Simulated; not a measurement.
# Au2Se8Cu2, RPBE: a self-consistent calculation at fixed positions

Program: an electronic-structure code (development build), plane waves with its own PAW datasets. The cell is strained, with displaced atoms. It was generated, and needn't be a real material.

## Input

Lengths are in Å, energies in eV and positions fractional. Keys for the starting density, mixing and convergence are left out.

```yaml
crystal:
  lattice:
    - [4.349106, -0.055536, 0.008125]
    - [-0.09578, 7.415318, -0.049848]
    - [-0.458615, -0.04807, 7.982302]
  atoms:
    - { symbol: Au, position: [0.521207, 0.999959, 0.009777] }
    - { symbol: Au, position: [0.504359, 0.50811, 0.000406] }
    - { symbol: Se, position: [0.103895, 0.241208, 0.648921] }
    - { symbol: Se, position: [0.899282, 0.737757, 0.353442] }
    - { symbol: Se, position: [0.419366, 0.991481, 0.691976] }
    - { symbol: Se, position: [0.585076, 0.495879, 0.322002] }
    - { symbol: Se, position: [0.614103, 0.992745, 0.296666] }
    - { symbol: Se, position: [0.404647, 0.500434, 0.685059] }
    - { symbol: Cu, position: [0.948418, 0.242126, 0.348554] }
    - { symbol: Cu, position: [0.069542, 0.74196, 0.644592] }
    - { symbol: Se, position: [0.141685, 0.252391, 0.078313] }
    - { symbol: Se, position: [0.869696, 0.764243, 0.939068] }
kpoints:
  mp_grid: { grid: [4, 3, 3], shift: [0.0, 0.0, 0.5] }
magnetization:
  spin_polarized: false
scf:
  occupations: { method: fermi_dirac, width: 0.0362 }
  lower_state_search: "off"
hamiltonian:
  pseudopotentials: { kind: paw }
  xc: rpbe
basis:
  ecutwfc: 420
```

## Result

- Free energy: -83388.1637 eV per cell, -6949.0136 eV per atom (its zero depends on the PAW datasets)
- Energy extrapolated to zero smearing: -83388.1637 eV per cell
- Valence electrons: 204
- k-points at the start of the run: 19
- Spin: not polarised

Electrons near each atom are the smooth valence density's integral over a sphere (radii in Å: Au 1.40, Se 1.40, Cu 1.40). The spheres may overlap, only waves up to 11 Å⁻¹ are summed, and the values aren't ionic charges.

| Atom | Electrons |
|---|---|
| Au 1 | 18.06 |
| Au 2 | 17.94 |
| Se 3 | 15.13 |
| Se 4 | 15.25 |
| Se 5 | 15.07 |
| Se 6 | 15.14 |
| Se 7 | 15.28 |
| Se 8 | 15.13 |
| Cu 9 | 18.67 |
| Cu 10 | 18.64 |
| Se 11 | 15.02 |
| Se 12 | 15.08 |

Long-wave Fourier components of the smooth valence density, as its integral over the cell times exp(-iG·r), in electrons:

| h k l | d, Å | Re | Im |
|---|---|---|---|
| 0 0 1 | 7.983 | 0.50 | -3.00 |
| 0 1 0 | 7.413 | 0.76 | 1.93 |
| 0 1 -1 | 5.469 | 21.5 | 1.25 |
| 0 1 1 | 5.396 | -13.9 | -0.52 |
| 1 0 0 | 4.341 | -4.00 | 1.33 |
| 0 0 2 | 3.991 | -8.11 | -4.56 |
| 1 0 -1 | 3.906 | -66.5 | 4.78 |
| 1 -1 0 | 3.790 | 22.5 | 6.18 |
| 1 0 1 | 3.728 | 11.6 | 1.58 |
| 0 2 0 | 3.707 | -4.05 | -2.24 |
| 1 1 0 | 3.704 | -19.7 | 3.40 |
| 0 1 -2 | 3.534 | 7.96 | 6.20 |
| 0 1 2 | 3.495 | -13.2 | 0.81 |
| 1 -1 -1 | 3.481 | -1.54 | 4.98 |

This state isn't known to be the ground state.
